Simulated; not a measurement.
# In2Lu6Ru2, a composed functional: a self-consistent calculation at fixed positions

Program: an electronic-structure code (development build), plane waves with its own PAW datasets. The cell is disordered. It was generated, and needn't be a real material.

## Input

Lengths are in Å, energies in eV and positions fractional. Keys for the starting density, mixing and convergence are left out.

```yaml
crystal:
  lattice:
    - [6.069913, -0.372638, -1.570659]
    - [1.132492, 6.430162, 0.296004]
    - [4.01153, -0.879975, 4.975]
  atoms:
    - { symbol: In, position: [0.970286, 0.408432, 0.173458] }
    - { symbol: In, position: [0.049476, 0.063611, 0.952053] }
    - { symbol: Lu, position: [0.647278, 0.122439, 0.405967] }
    - { symbol: Lu, position: [0.767887, 0.540328, 0.639871] }
    - { symbol: Lu, position: [0.300574, 0.731067, 0.636081] }
    - { symbol: Lu, position: [0.154441, 0.771844, 0.232719] }
    - { symbol: Lu, position: [0.454029, 0.33226, 0.079314] }
    - { symbol: Lu, position: [0.690115, 0.743294, 0.102293] }
    - { symbol: Ru, position: [0.155603, 0.239658, 0.56173] }
    - { symbol: Ru, position: [0.867007, 0.951665, 0.681867] }
kpoints:
  mp_grid: { grid: [3, 3, 3], shift: [0.5, 0.5, 0.0] }
magnetization:
  spin_polarized: false
scf:
  occupations: { method: fermi_dirac }
  lower_state_search: "off"
hamiltonian:
  pseudopotentials: { kind: paw }
  xc: { exchange: r2scan, correlation: pbe }
basis:
  ecutwfc: 500
```

## Result

- Free energy: -111448.7938 eV per cell, -11144.8794 eV per atom (its zero depends on the PAW datasets)
- Energy extrapolated to zero smearing: -111448.6681 eV per cell
- Valence electrons: 208
- k-points at the start of the run: 14
- Spin: not polarised

Electrons near each atom are the smooth valence density's integral over a sphere (radii in Å: In 1.40, Lu 1.40, Ru 1.40). The spheres may overlap, only waves up to 11 Å⁻¹ are summed, and the values aren't ionic charges.

| Atom | Electrons |
|---|---|
| In 1 | 11.89 |
| In 2 | 11.92 |
| Lu 3 | 22.99 |
| Lu 4 | 23.01 |
| Lu 5 | 22.86 |
| Lu 6 | 23.01 |
| Lu 7 | 22.88 |
| Lu 8 | 23.03 |
| Ru 9 | 15.01 |
| Ru 10 | 15.21 |

Long-wave Fourier components of the smooth valence density, as its integral over the cell times exp(-iG·r), in electrons:

| h k l | d, Å | Re | Im |
|---|---|---|---|
| 0 1 0 | 6.500 | -1.89 | 17.3 |
| 0 0 1 | 5.862 | -10.6 | -13.1 |
| 1 0 0 | 5.680 | 3.78 | 12.0 |
| 1 0 1 | 5.343 | -8.03 | 9.64 |
| 1 1 0 | 4.516 | 15.2 | 8.52 |
| 0 1 -1 | 4.433 | -2.58 | 3.53 |
| 0 1 1 | 4.278 | -13.7 | 0.66 |
| 1 1 1 | 4.266 | 22.3 | 11.0 |
| 1 -1 0 | 4.073 | 5.19 | -12.1 |
| 1 -1 1 | 4.002 | 32.8 | 10.5 |
| 1 0 -1 | 3.427 | -3.46 | -11.3 |
| 0 2 0 | 3.250 | -38.2 | -5.84 |
| 1 0 2 | 3.207 | -24.8 | 7.21 |
| 1 1 -1 | 3.141 | -35.4 | -3.72 |

This state isn't known to be the ground state.
